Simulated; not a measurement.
# Ge2CdTe4, PBE: a self-consistent calculation at fixed positions

Program: an electronic-structure code (development build), plane waves with its own PAW datasets. The cell is a known structure type with other elements put in, at an estimated volume. It was generated, and needn't be a real material.

## Input

Lengths are in Å, energies in eV and positions fractional. Keys for the starting density, mixing and convergence are left out.

```yaml
crystal:
  lattice:
    - [0.0, 6.033177, 0.0]
    - [6.033177, 0.0, 0.0]
    - [3.016589, 3.016589, -6.032202]
  atoms:
    - { symbol: Ge, position: [0.75, 0.25, 0.5] }
    - { symbol: Cd, position: [0.0, 0.0, 0.0] }
    - { symbol: Te, position: [0.365, 0.405, 0.73] }
    - { symbol: Te, position: [0.595, 0.095, 0.27] }
    - { symbol: Te, position: [0.905, 0.865, 0.73] }
    - { symbol: Te, position: [0.135, 0.635, 0.27] }
    - { symbol: Ge, position: [0.5, 0.5, 0.0] }
kpoints:
  mp_grid: { grid: [4, 4, 3], shift: [0.5, 0.5, 0.5] }
magnetization:
  spin_polarized: false
scf:
  occupations: { method: fermi_dirac }
  lower_state_search: "off"
hamiltonian:
  pseudopotentials: { kind: paw }
  xc: pbe
basis:
  ecutwfc: 420
```

## Result

- Free energy: -44764.1612 eV per cell, -6394.8802 eV per atom (its zero depends on the PAW datasets)
- Energy extrapolated to zero smearing: -44764.0820 eV per cell
- Valence electrons: 112
- k-points at the start of the run: 24
- Spin: not polarised

Electrons near each atom are the smooth valence density's integral over a sphere (radii in Å: Ge 1.40, Cd 1.40, Te 1.40). The spheres may overlap, only waves up to 11 Å⁻¹ are summed, and the values aren't ionic charges.

| Atom | Electrons |
|---|---|
| Ge 1 | 12.84 |
| Cd 2 | 18.93 |
| Te 3 | 14.16 |
| Te 4 | 14.16 |
| Te 5 | 14.16 |
| Te 6 | 14.16 |
| Ge 7 | 12.83 |

Long-wave Fourier components of the smooth valence density, as its integral over the cell times exp(-iG·r), in electrons:

| h k l | d, Å | Re | Im |
|---|---|---|---|
| 0 0 1 | 6.032 | 10.9 | 0.00 |
| 0 1 0 | 5.396 | 5.24 | -7.11 |
| 1 0 0 | 5.396 | 5.24 | 7.11 |
| 0 1 1 | 5.396 | 5.24 | 7.11 |
| 1 0 1 | 5.396 | 5.24 | -7.11 |
| 1 -1 0 | 4.266 | 15.3 | 0.00 |
| 1 1 1 | 4.266 | 15.3 | 0.00 |
| 1 1 2 | 3.483 | 35.6 | -41.3 |
| 1 -1 1 | 3.483 | 35.6 | 41.3 |
| 1 -1 -1 | 3.483 | 35.6 | -41.3 |
| 1 1 0 | 3.483 | 35.6 | 41.3 |
| 0 1 2 | 3.346 | 4.23 | -13.0 |
| 0 1 -1 | 3.346 | 4.23 | 13.0 |
| 1 0 2 | 3.346 | 4.23 | 13.0 |

This state isn't known to be the ground state.
